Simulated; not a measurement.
# Na2O10Sn2Ta2, r2SCAN: a self-consistent calculation at fixed positions

Program: an electronic-structure code (development build), plane waves with its own PAW datasets. The cell is a slab in vacuum. It was generated, and needn't be a real material.

## Input

Lengths are in Å, energies in eV and positions fractional. Keys for the starting density, mixing and convergence are left out.

```yaml
crystal:
  lattice:
    - [7.893224, 0.0, 0.0]
    - [1.61976, -5.602188, 0.0]
    - [0.0, 0.0, 21.54830897]
  atoms:
    - { symbol: Na, position: [0.390788, 0.487509, 0.49951327] }
    - { symbol: Na, position: [0.980277, 0.991368, 0.58843934] }
    - { symbol: O, position: [0.314039, 0.850788, 0.43468061] }
    - { symbol: O, position: [0.776627, 0.01623, 0.40566346] }
    - { symbol: Sn, position: [0.884735, 0.505056, 0.50136105] }
    - { symbol: Sn, position: [0.482117, 0.992832, 0.59444049] }
    - { symbol: O, position: [0.810597, 0.428364, 0.57730723] }
    - { symbol: O, position: [0.028877, 0.191601, 0.48455893] }
    - { symbol: O, position: [0.554959, 0.053084, 0.50974421] }
    - { symbol: O, position: [0.350653, 0.286085, 0.60553749] }
    - { symbol: Ta, position: [0.040725, 0.931815, 0.42100815] }
    - { symbol: Ta, position: [0.547126, 0.947487, 0.42115135] }
    - { symbol: O, position: [0.018343, 0.703205, 0.49414962] }
    - { symbol: O, position: [0.693818, 0.58871, 0.45161491] }
    - { symbol: O, position: [0.345399, 0.780653, 0.5931359] }
    - { symbol: O, position: [0.403973, 0.267067, 0.39446251] }
kpoints:
  mp_grid: { grid: [3, 3, 1], shift: [0.5, 0.0, 0.0] }
magnetization:
  spin_polarized: false
scf:
  occupations: { method: fermi_dirac }
  lower_state_search: "off"
hamiltonian:
  pseudopotentials: { kind: paw }
  xc: r2scan
efield:
  axis: 3
  dipole_correction: true
  amplitude: -0.182
basis:
  ecutwfc: 500
```

## Result

- Free energy: -40623.7040 eV per cell, -2538.9815 eV per atom (its zero depends on the PAW datasets)
- Energy extrapolated to zero smearing: -40623.6471 eV per cell
- Valence electrons: 132
- k-points at the start of the run: 5
- Spin: not polarised

Electrons near each atom are the smooth valence density's integral over a sphere (radii in Å: Na 1.40, O 0.95, Sn 1.40, Ta 1.40). The spheres may overlap, only waves up to 11 Å⁻¹ are summed, and the values aren't ionic charges.

| Atom | Electrons |
|---|---|
| Na 1 | 8.20 |
| Na 2 | 8.12 |
| O 3 | 5.65 |
| O 4 | 5.71 |
| Sn 5 | 13.84 |
| Sn 6 | 13.17 |
| O 7 | 5.66 |
| O 8 | 5.73 |
| O 9 | 5.72 |
| O 10 | 5.67 |
| Ta 11 | 10.99 |
| Ta 12 | 11.26 |
| O 13 | 5.82 |
| O 14 | 5.80 |
| O 15 | 5.60 |
| O 16 | 5.56 |

Long-wave Fourier components of the smooth valence density, as its integral over the cell times exp(-iG·r), in electrons:

| h k l | d, Å | Re | Im |
|---|---|---|---|
| 0 0 1 | 21.548 | -118 | -1.32 |
| 0 0 2 | 10.774 | 81.1 | 3.50 |
| 1 0 0 | 7.583 | -8.35 | 1.51 |
| 0 0 3 | 7.183 | -35.4 | -6.87 |
| 1 0 1 | 7.153 | 9.11 | -5.07 |
| 1 0 -1 | 7.153 | 1.26 | -0.27 |
| 1 0 2 | 6.201 | -3.20 | 8.98 |
| 1 0 -2 | 6.201 | 8.62 | 1.81 |
| 0 1 0 | 5.602 | 21.9 | 4.80 |
| 0 1 1 | 5.422 | -13.3 | -8.71 |
| 0 1 -1 | 5.422 | -19.3 | -1.63 |
| 0 0 4 | 5.387 | -3.82 | 10.9 |
| 1 1 0 | 5.258 | -9.28 | -2.58 |
| 1 0 3 | 5.215 | -6.45 | -11.0 |

This state isn't known to be the ground state.
